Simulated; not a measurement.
# PbMg2, LDA: a self-consistent calculation at fixed positions

Program: an electronic-structure code (development build), plane waves with its own PAW datasets. The cell matches entry 8101623 of the Crystallography Open Database, at 1.045 times its volume per atom.

## Input

Lengths are in Å, energies in eV and positions fractional. Keys for the starting density, mixing and convergence are left out.

```yaml
crystal:
  lattice:
    - [0.0, 3.45787737, 3.45787737]
    - [3.45787737, 0.0, 3.45787737]
    - [3.45787737, 3.45787737, 0.0]
  atoms:
    - { symbol: Pb, position: [0.0, 0.0, 0.0] }
    - { symbol: Mg, position: [0.25, 0.25, 0.25] }
    - { symbol: Mg, position: [0.75, 0.75, 0.75] }
kpoints:
  mp_grid: { grid: [5, 5, 5], shift: [0.0, 0.0, 0.0] }
magnetization:
  spin_polarized: false
scf:
  occupations: { method: fermi_dirac }
  lower_state_search: "off"
hamiltonian:
  pseudopotentials: { kind: paw }
  xc: lda
basis:
  ecutwfc: 420
```

## Result

- Free energy: -15405.8089 eV per cell, -5135.2696 eV per atom (its zero depends on the PAW datasets)
- Energy extrapolated to zero smearing: -15405.7941 eV per cell
- Valence electrons: 34
- k-points at the start of the run: 10
- Spin: not polarised

Electrons near each atom are the smooth valence density's integral over a sphere (radii in Å: Pb 1.40, Mg 1.40). The spheres may overlap, only waves up to 11 Å⁻¹ are summed, and the values aren't ionic charges.

| Atom | Electrons |
|---|---|
| Pb 1 | 12.26 |
| Mg 2 | 8.82 |
| Mg 3 | 8.82 |

Long-wave Fourier components of the smooth valence density, as its integral over the cell times exp(-iG·r), in electrons:

| h k l | d, Å | Re | Im |
|---|---|---|---|
| 0 0 1 | 3.993 | 9.68 | 0.00 |
| 0 1 0 | 3.993 | 9.68 | 0.00 |
| 1 0 0 | 3.993 | 9.68 | 0.00 |
| 1 1 1 | 3.993 | 9.68 | 0.00 |
| 0 1 1 | 3.458 | -6.32 | 0.00 |
| 1 0 1 | 3.458 | -6.32 | 0.00 |
| 1 1 0 | 3.458 | -6.32 | 0.00 |
| 0 1 -1 | 2.445 | 18.6 | 0.00 |
| 1 0 -1 | 2.445 | 18.6 | 0.00 |
| 1 1 2 | 2.445 | 18.6 | 0.00 |
| 1 2 1 | 2.445 | 18.6 | 0.00 |
| 1 -1 0 | 2.445 | 18.6 | 0.00 |
| 2 1 1 | 2.445 | 18.6 | 0.00 |
| 0 1 2 | 2.085 | 4.43 | 0.00 |

This state isn't known to be the ground state.
